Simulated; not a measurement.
# Au2SrSi2Ag2SnLi, a composed functional: a self-consistent calculation at fixed positions

Program: an electronic-structure code (development build), plane waves with its own PAW datasets. The cell is a stack of two films. It was generated, and needn't be a real material.

## Input

Lengths are in Å, energies in eV and positions fractional. Keys for the starting density, mixing and convergence are left out.

```yaml
crystal:
  lattice:
    - [4.540491, 0.005248, 0.01255]
    - [2.264691, -4.811733, 0.005891]
    - [0.023344, 0.000674, 8.506869]
  atoms:
    - { symbol: Au, position: [0.048664, 0.433118, 0.404031] }
    - { symbol: Au, position: [0.644078, 0.33415, 0.130071] }
    - { symbol: Sr, position: [0.350098, 0.856906, 0.26499] }
    - { symbol: Si, position: [0.671603, 0.198865, 0.463482] }
    - { symbol: Si, position: [0.048894, 0.468351, 0.076219] }
    - { symbol: Ag, position: [0.819943, 0.952835, 0.923967] }
    - { symbol: Ag, position: [0.207018, 0.202097, 0.715757] }
    - { symbol: Sn, position: [0.861599, 0.913969, 0.623254] }
    - { symbol: Li, position: [0.55547, 0.555592, 0.832387] }
kpoints:
  mp_grid: { grid: [5, 4, 2], shift: [0.0, 0.5, 0.5] }
magnetization:
  spin_polarized: false
scf:
  occupations: { method: fermi_dirac }
  lower_state_search: "off"
hamiltonian:
  pseudopotentials: { kind: paw }
  xc: { exchange: pbe, correlation: pbe }
basis:
  ecutwfc: 420
```

## Result

- Free energy: -52521.8456 eV per cell, -5835.7606 eV per atom (its zero depends on the PAW datasets)
- Energy extrapolated to zero smearing: -52521.7994 eV per cell
- Valence electrons: 111
- k-points at the start of the run: 20
- Spin: not polarised

Electrons near each atom are the smooth valence density's integral over a sphere (radii in Å: Au 1.40, Sr 1.40, Si 1.40, Ag 1.40, Sn 1.40, Li 1.40). The spheres may overlap, only waves up to 11 Å⁻¹ are summed, and the values aren't ionic charges.

| Atom | Electrons |
|---|---|
| Au 1 | 17.93 |
| Au 2 | 18.14 |
| Sr 3 | 8.14 |
| Si 4 | 4.08 |
| Si 5 | 3.42 |
| Ag 6 | 18.18 |
| Ag 7 | 18.03 |
| Sn 8 | 12.84 |
| Li 9 | 2.52 |

Long-wave Fourier components of the smooth valence density, as its integral over the cell times exp(-iG·r), in electrons:

| h k l | d, Å | Re | Im |
|---|---|---|---|
| 0 0 1 | 8.507 | 0.65 | 2.96 |
| 0 1 0 | 4.814 | 8.03 | -21.3 |
| 0 0 2 | 4.253 | -4.75 | -2.89 |
| 0 1 -1 | 4.190 | 8.22 | -24.3 |
| 0 1 1 | 4.190 | 7.23 | 26.4 |
| 1 0 0 | 4.110 | 17.2 | 10.8 |
| 1 1 0 | 4.103 | -6.27 | 11.4 |
| 1 0 1 | 3.708 | -11.9 | 29.6 |
| 1 1 1 | 3.703 | 12.6 | -2.76 |
| 1 0 -1 | 3.694 | -17.5 | 8.07 |
| 1 1 -1 | 3.689 | 30.8 | 20.5 |
| 0 1 -2 | 3.188 | 8.61 | 9.99 |
| 0 1 2 | 3.187 | -13.1 | 4.48 |
| 1 0 2 | 2.963 | 11.9 | 32.1 |

This state isn't known to be the ground state.
